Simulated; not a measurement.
# OC, r2SCAN: a self-consistent calculation at fixed positions

Program: an electronic-structure code (development build), plane waves with its own PAW datasets. The system is an isolated atom, molecule or cluster in a periodic box.

## Input

Lengths are in Å, energies in eV and positions fractional. Keys for the starting density, mixing and convergence are left out.

```yaml
crystal:
  lattice:
    - [11.618623, 0.0, 0.0]
    - [0.0, 9.798462, 0.0]
    - [0.0, 0.0, 9.913109]
  atoms:
    - { symbol: O, position: [0.447969533, 0.49907219, 0.504801958], spin: 1.0 }
    - { symbol: C, position: [0.552030467, 0.50092781, 0.495198042], spin: 1.0 }
kpoints:
  mp_grid: { grid: [1, 1, 1], shift: [0.0, 0.0, 0.0] }
magnetization:
  spin_polarized: true
scf:
  occupations: { method: gaussian, width: 0.1191 }
hamiltonian:
  pseudopotentials: { kind: paw }
  xc: r2scan
basis:
  ecutwfc: 500
```

## Result

- Free energy: -817.9519 eV per cell, -408.9759 eV per atom (its zero depends on the PAW datasets)
- Energy extrapolated to zero smearing: -817.9519 eV per cell
- Valence electrons: 10
- k-points at the start of the run: 1
- Spin: collinear, with every site's spin moment under 0.01 μB

Electrons near each atom are the smooth valence density's integral over a sphere (radii in Å: O 0.95, C 1.06). The spheres may overlap, only waves up to 11 Å⁻¹ are summed, and the values aren't ionic charges.

| Atom | Electrons |
|---|---|
| O 1 | 5.85 |
| C 2 | 4.28 |

Long-wave Fourier components of the smooth valence density, as its integral over the cell times exp(-iG·r), in electrons:

| h k l | d, Å | Re | Im |
|---|---|---|---|
| 1 0 0 | 11.619 | -9.13 | -0.67 |
| 0 0 1 | 9.913 | -9.58 | 0.06 |
| 0 1 0 | 9.799 | -9.57 | -0.01 |
| 1 0 1 | 7.541 | 8.85 | 0.61 |
| 1 0 -1 | 7.541 | 8.65 | 0.74 |
| 1 1 0 | 7.490 | 8.73 | 0.69 |
| 1 -1 0 | 7.490 | 8.77 | 0.66 |
| 0 1 1 | 6.969 | 9.18 | -0.05 |
| 0 1 -1 | 6.969 | 9.18 | 0.07 |
| 1 1 1 | 5.976 | -8.47 | -0.63 |
| 1 1 -1 | 5.976 | -8.28 | -0.75 |
| 1 -1 1 | 5.976 | -8.50 | -0.60 |
| 1 -1 -1 | 5.976 | -8.32 | -0.73 |
| 2 0 0 | 5.809 | 6.87 | 1.34 |

This state isn't known to be the ground state.
